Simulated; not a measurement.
# LuPt3, r2SCAN: a self-consistent calculation at fixed positions

Program: an electronic-structure code (development build), plane waves with its own PAW datasets. The cell is a known structure type with other elements put in, at an estimated volume. It was generated, and needn't be a real material.

## Input

Lengths are in Å, energies in eV and positions fractional. Keys for the starting density, mixing and convergence are left out.

```yaml
crystal:
  lattice:
    - [4.176967, 0.0, 0.0]
    - [0.0, 4.176967, 0.0]
    - [0.0, 0.0, 4.176967]
  atoms:
    - { symbol: Lu, position: [0.0, 0.0, 0.0] }
    - { symbol: Pt, position: [0.0, 0.5, 0.5] }
    - { symbol: Pt, position: [0.5, 0.0, 0.5] }
    - { symbol: Pt, position: [0.5, 0.5, 0.0] }
kpoints:
  mp_grid: { grid: [4, 4, 4], shift: [0.5, 0.5, 0.5] }
magnetization:
  spin_polarized: false
scf:
  occupations: { method: fermi_dirac }
  lower_state_search: "off"
hamiltonian:
  pseudopotentials: { kind: paw }
  xc: r2scan
basis:
  ecutwfc: 500
```

## Result

- Free energy: -52358.4090 eV per cell, -13089.6023 eV per atom (its zero depends on the PAW datasets)
- Energy extrapolated to zero smearing: -52358.3692 eV per cell
- Valence electrons: 79
- k-points at the start of the run: 4
- Spin: not polarised

Electrons near each atom are the smooth valence density's integral over a sphere (radii in Å: Lu 1.40, Pt 1.40). The spheres may overlap, only waves up to 11 Å⁻¹ are summed, and the values aren't ionic charges.

| Atom | Electrons |
|---|---|
| Lu 1 | 22.95 |
| Pt 2 | 16.93 |
| Pt 3 | 16.93 |
| Pt 4 | 16.93 |

Long-wave Fourier components of the smooth valence density, as its integral over the cell times exp(-iG·r), in electrons:

| h k l | d, Å | Re | Im |
|---|---|---|---|
| 0 0 1 | 4.177 | 6.33 | 0.00 |
| 0 1 0 | 4.177 | 6.33 | 0.00 |
| 1 0 0 | 4.177 | 6.33 | 0.00 |
| 0 1 1 | 2.954 | 6.29 | 0.00 |
| 0 1 -1 | 2.954 | 6.29 | 0.00 |
| 1 0 1 | 2.954 | 6.29 | 0.00 |
| 1 0 -1 | 2.954 | 6.29 | 0.00 |
| 1 1 0 | 2.954 | 6.29 | 0.00 |
| 1 -1 0 | 2.954 | 6.29 | 0.00 |
| 1 1 1 | 2.412 | 40.3 | 0.00 |
| 1 1 -1 | 2.412 | 40.3 | 0.00 |
| 1 -1 1 | 2.412 | 40.3 | 0.00 |
| 1 -1 -1 | 2.412 | 40.3 | 0.00 |
| 0 0 2 | 2.088 | 33.7 | 0.00 |

This state isn't known to be the ground state.
